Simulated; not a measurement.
# ThSe, r2SCAN: a self-consistent calculation at fixed positions

Program: an electronic-structure code (development build), plane waves with its own PAW datasets. The cell is a known structure type with other elements put in, at an estimated volume, with no exact symmetry. It was generated, and needn't be a real material.

## Input

Lengths are in Å, energies in eV and positions fractional. Keys for the starting density, mixing and convergence are left out.

```yaml
crystal:
  lattice:
    - [0.08054578, 3.02384779, 2.97386326]
    - [3.18932343, -0.03226943, 3.08667847]
    - [3.19062148, 3.13796105, -0.03356748]
  atoms:
    - { symbol: Th, position: [0.992037, 0.015798, 0.012862] }
    - { symbol: Se, position: [0.51959, 0.495549, 0.490887] }
kpoints:
  mp_grid: { grid: [5, 5, 5], shift: [0.0, 0.5, 0.5] }
magnetization:
  spin_polarized: false
scf:
  occupations: { method: methfessel_paxton, width: 0.0349 }
  lower_state_search: "off"
hamiltonian:
  pseudopotentials: { kind: paw }
  xc: r2scan
basis:
  ecutwfc: 500
```

## Result

- Free energy: -18725.8634 eV per cell, -9362.9317 eV per atom (its zero depends on the PAW datasets)
- Energy extrapolated to zero smearing: -18725.8633 eV per cell
- Valence electrons: 28
- k-points at the start of the run: 63
- Spin: not polarised

Electrons near each atom are the smooth valence density's integral over a sphere (radii in Å: Th 1.40, Se 1.40). The spheres may overlap, only waves up to 11 Å⁻¹ are summed, and the values aren't ionic charges.

| Atom | Electrons |
|---|---|
| Th 1 | 8.48 |
| Se 2 | 15.19 |

Long-wave Fourier components of the smooth valence density, as the integral over the cell of the density times exp(-iG·r), in electrons:

| h k l | d, Å | Re | Im |
|---|---|---|---|
| 0 0 1 | 3.633 | -6.91 | -1.14 |
| 0 1 0 | 3.632 | -6.94 | -0.88 |
| 1 1 1 | 3.578 | -6.98 | -0.22 |
| 1 0 0 | 3.457 | -6.93 | 1.72 |
| 0 1 1 | 3.148 | 15.2 | 0.20 |
| 1 0 1 | 3.094 | 15.0 | -0.85 |
| 1 1 0 | 3.044 | 14.7 | -1.23 |
| 1 1 2 | 2.237 | 10.4 | -0.19 |
| 0 1 -1 | 2.224 | 10.3 | -0.28 |
| 1 2 1 | 2.218 | 10.2 | -0.46 |
| 1 -1 0 | 2.177 | 9.92 | -1.05 |
| 1 0 -1 | 2.160 | 9.75 | -1.32 |
| 2 1 1 | 2.119 | 9.52 | -1.43 |
| 1 2 2 | 1.909 | -6.56 | -0.57 |

This state isn't known to be the ground state.
